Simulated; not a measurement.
# NiCd2, r2SCAN: a self-consistent calculation at fixed positions

Program: an electronic-structure code (development build), plane waves with its own PAW datasets. The cell is a known structure type with other elements put in, then strained and with its atoms displaced. It was generated, and needn't be a real material.

## Input

Lengths are in Å, energies in eV and positions fractional. Keys for the starting density, mixing and convergence are left out.

```yaml
crystal:
  lattice:
    - [0.078962, 3.307172, 3.263008]
    - [3.320242, 0.027413, 3.314556]
    - [3.260139, 3.298617, 0.087516]
  atoms:
    - { symbol: Ni, position: [0.005947, 0.004568, 0.051818] }
    - { symbol: Cd, position: [0.146325, 0.299633, 0.329667] }
    - { symbol: Cd, position: [0.766572, 0.600606, 0.763255] }
kpoints:
  mp_grid: { grid: [5, 5, 5], shift: [0.0, 0.0, 0.0] }
magnetization:
  spin_polarized: false
scf:
  occupations: { method: methfessel_paxton, width: 0.0629 }
  lower_state_search: "off"
hamiltonian:
  pseudopotentials: { kind: paw }
  xc: r2scan
basis:
  ecutwfc: 500
```

## Result

- Free energy: -22379.5944 eV per cell, -7459.8648 eV per atom (its zero depends on the PAW datasets)
- Energy extrapolated to zero smearing: -22379.5943 eV per cell
- Valence electrons: 58
- k-points at the start of the run: 63
- Spin: not polarised

Electrons near each atom are the smooth valence density's integral over a sphere (radii in Å: Ni 1.38, Cd 1.40). The spheres may overlap, only waves up to 11 Å⁻¹ are summed, and the values aren't ionic charges.

| Atom | Electrons |
|---|---|
| Ni 1 | 17.48 |
| Cd 2 | 18.83 |
| Cd 3 | 18.91 |

Long-wave Fourier components of the smooth valence density, as its integral over the cell times exp(-iG·r), in electrons:

| h k l | d, Å | Re | Im |
|---|---|---|---|
| 1 1 1 | 3.841 | 26.9 | -1.83 |
| 0 1 0 | 3.798 | -2.12 | -6.03 |
| 1 0 0 | 3.718 | 25.7 | 2.47 |
| 0 0 1 | 3.705 | 8.05 | -2.94 |
| 1 0 1 | 3.289 | -14.7 | -4.54 |
| 0 1 1 | 3.248 | -5.64 | -5.35 |
| 1 1 0 | 3.243 | -8.66 | -16.1 |
| 1 2 1 | 2.346 | 19.2 | 1.04 |
| 2 1 1 | 2.322 | 29.1 | 6.83 |
| 1 1 2 | 2.317 | 25.9 | -7.66 |
| 1 -1 0 | 2.305 | 23.3 | -0.51 |
| 0 1 -1 | 2.297 | 27.4 | 14.6 |
| 1 0 -1 | 2.247 | 25.8 | 12.7 |
| 2 1 2 | 1.995 | 2.59 | -8.65 |

This state isn't known to be the ground state.
